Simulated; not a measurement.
# Cu2FeSnS4, revPBE: a self-consistent calculation at fixed positions

Program: an electronic-structure code (development build), plane waves with its own PAW datasets. The cell is strained, with displaced atoms. It was generated, and needn't be a real material.

## Input

Lengths are in Å, energies in eV and positions fractional. Keys for the starting density, mixing and convergence are left out.

```yaml
crystal:
  lattice:
    - [-0.033871, 5.44051, -0.01595]
    - [5.518927, -0.033871, -0.019296]
    - [2.761517, 2.719016, -5.207019]
  atoms:
    - { symbol: Cu, position: [0.685156, 0.246438, 0.554814] }
    - { symbol: Cu, position: [0.254616, 0.73576, 0.511018] }
    - { symbol: Fe, position: [0.044949, 0.998759, 0.987145] }
    - { symbol: Sn, position: [0.525768, 0.522686, 0.041467] }
    - { symbol: S, position: [0.645728, 0.62599, 0.260875] }
    - { symbol: S, position: [0.357959, 0.866188, 0.735413] }
    - { symbol: S, position: [0.090063, 0.058338, 0.299974] }
    - { symbol: S, position: [0.873495, 0.327364, 0.777269] }
kpoints:
  mp_grid: { grid: [4, 4, 4], shift: [0.0, 0.5, 0.5] }
magnetization:
  spin_polarized: false
scf:
  occupations: { method: cold, width: 0.0845 }
  lower_state_search: "off"
hamiltonian:
  pseudopotentials: { kind: paw }
  xc: revpbe
basis:
  ecutwfc: 420
```

## Result

- Free energy: -27389.7874 eV per cell, -3423.7234 eV per atom (its zero depends on the PAW datasets)
- Energy extrapolated to zero smearing: -27389.7906 eV per cell
- Valence electrons: 92
- k-points at the start of the run: 32
- Spin: not polarised

Electrons near each atom are the smooth valence density's integral over a sphere (radii in Å: Cu 1.40, Fe 1.40, Sn 1.40, S 1.32). The spheres may overlap, only waves up to 11 Å⁻¹ are summed, and the values aren't ionic charges.

| Atom | Electrons |
|---|---|
| Cu 1 | 18.74 |
| Cu 2 | 18.91 |
| Fe 3 | 15.83 |
| Sn 4 | 12.52 |
| S 5 | 5.78 |
| S 6 | 5.58 |
| S 7 | 5.34 |
| S 8 | 5.44 |

Long-wave Fourier components of the smooth valence density, as the integral over the cell of the density times exp(-iG·r), in electrons:

| h k l | d, Å | Re | Im |
|---|---|---|---|
| 0 0 1 | 5.189 | -9.75 | 5.38 |
| 0 1 1 | 4.887 | 9.96 | 3.97 |
| 0 1 0 | 4.858 | 3.85 | 2.48 |
| 1 0 1 | 4.830 | 7.68 | 2.38 |
| 1 0 0 | 4.806 | -3.25 | -2.65 |
| 1 -1 0 | 3.898 | -8.62 | -8.34 |
| 1 1 1 | 3.850 | -11.0 | -7.85 |
| 1 -1 -1 | 3.118 | 45.1 | 18.0 |
| 1 -1 1 | 3.116 | 46.0 | -17.3 |
| 1 1 2 | 3.106 | 46.1 | -1.40 |
| 1 1 0 | 3.079 | 49.6 | -8.77 |
| 0 1 2 | 2.941 | -2.63 | 9.49 |
| 1 0 2 | 2.927 | 5.95 | 4.54 |
| 0 1 -1 | 2.922 | -1.75 | -2.97 |

This state isn't known to be the ground state. Spin polarisation was switched off, and a magnetic state may lie much lower.
